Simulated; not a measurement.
# CH4, CAM-B3LYP: a self-consistent calculation at fixed positions

Program: an electronic-structure code (development build), plane waves with its own PAW datasets. The system is an isolated atom, molecule or cluster in a periodic box.

## Input

Lengths are in Å, energies in eV and positions fractional. Keys for the starting density, mixing and convergence are left out.

```yaml
crystal:
  lattice:
    - [9.58616, 0.0, 0.0]
    - [0.0, 9.179399, 0.0]
    - [0.0, 0.0, 8.735097]
  atoms:
    - { symbol: C, position: [0.500650352, 0.533132024, 0.53866558], spin: 1.0 }
    - { symbol: H, position: [0.495224091, 0.415889754, 0.562179675], spin: 0.0 }
    - { symbol: H, position: [0.592858425, 0.578247685, 0.588446532], spin: 0.0 }
    - { symbol: H, position: [0.407141575, 0.584110246, 0.577403988], spin: 0.0 }
    - { symbol: H, position: [0.506760558, 0.538294772, 0.411553468], spin: 0.0 }
kpoints:
  mp_grid: { grid: [1, 1, 1], shift: [0, 0, 0] }
magnetization:
  spin_polarized: true
scf:
  occupations: { method: gaussian, width: 0.0717 }
hamiltonian:
  pseudopotentials: { kind: paw }
  xc: cam_b3lyp
basis:
  ecutwfc: 420
total_charge: 1
```

## Result

- Free energy: -305.2270 eV per cell, -61.0454 eV per atom (its zero depends on the PAW datasets)
- Valence electrons: 7
- k-points at the start of the run: 1
- Spin: collinear
- Total spin moment of the cell: about 1.0 μB

Electrons near each atom are the smooth valence density's integral over a sphere (radii in Å: C 1.06, H 0.66). The spheres may overlap, only waves up to 11 Å⁻¹ are summed, and the values aren't ionic charges. The spin moments are the program's own, from other spheres that don't overlap.

| Atom | Electrons | Spin moment, μB |
|---|---|---|
| C 1 | 4.41 | 0.11 |
| H 2 | 0.70 | 0.15 |
| H 3 | 0.88 | 0.00 |
| H 4 | 0.88 | 0.00 |
| H 5 | 0.67 | 0.17 |

Long-wave Fourier components of the smooth valence density, as its integral over the cell times exp(-iG·r), in electrons:

| h k l | d, Å | Re | Im |
|---|---|---|---|
| 1 0 0 | 9.586 | -6.44 | 0.02 |
| 0 1 0 | 9.179 | -6.30 | 1.36 |
| 0 0 1 | 8.735 | -6.21 | 1.59 |
| 1 1 0 | 6.630 | 5.81 | -1.22 |
| 1 -1 0 | 6.630 | 5.81 | 1.16 |
| 1 0 1 | 6.457 | 5.71 | -1.42 |
| 1 0 -1 | 6.457 | 5.73 | 1.40 |
| 0 1 1 | 6.328 | 5.21 | -2.56 |
| 0 1 -1 | 6.328 | 5.99 | 0.21 |
| 1 1 1 | 5.281 | -4.84 | 2.27 |
| 1 1 -1 | 5.281 | -5.51 | -0.18 |
| 1 -1 1 | 5.281 | -5.48 | 0.22 |
| 1 -1 -1 | 5.281 | -4.86 | -2.25 |
| 2 0 0 | 4.793 | 5.02 | -0.04 |

This state isn't known to be the ground state.
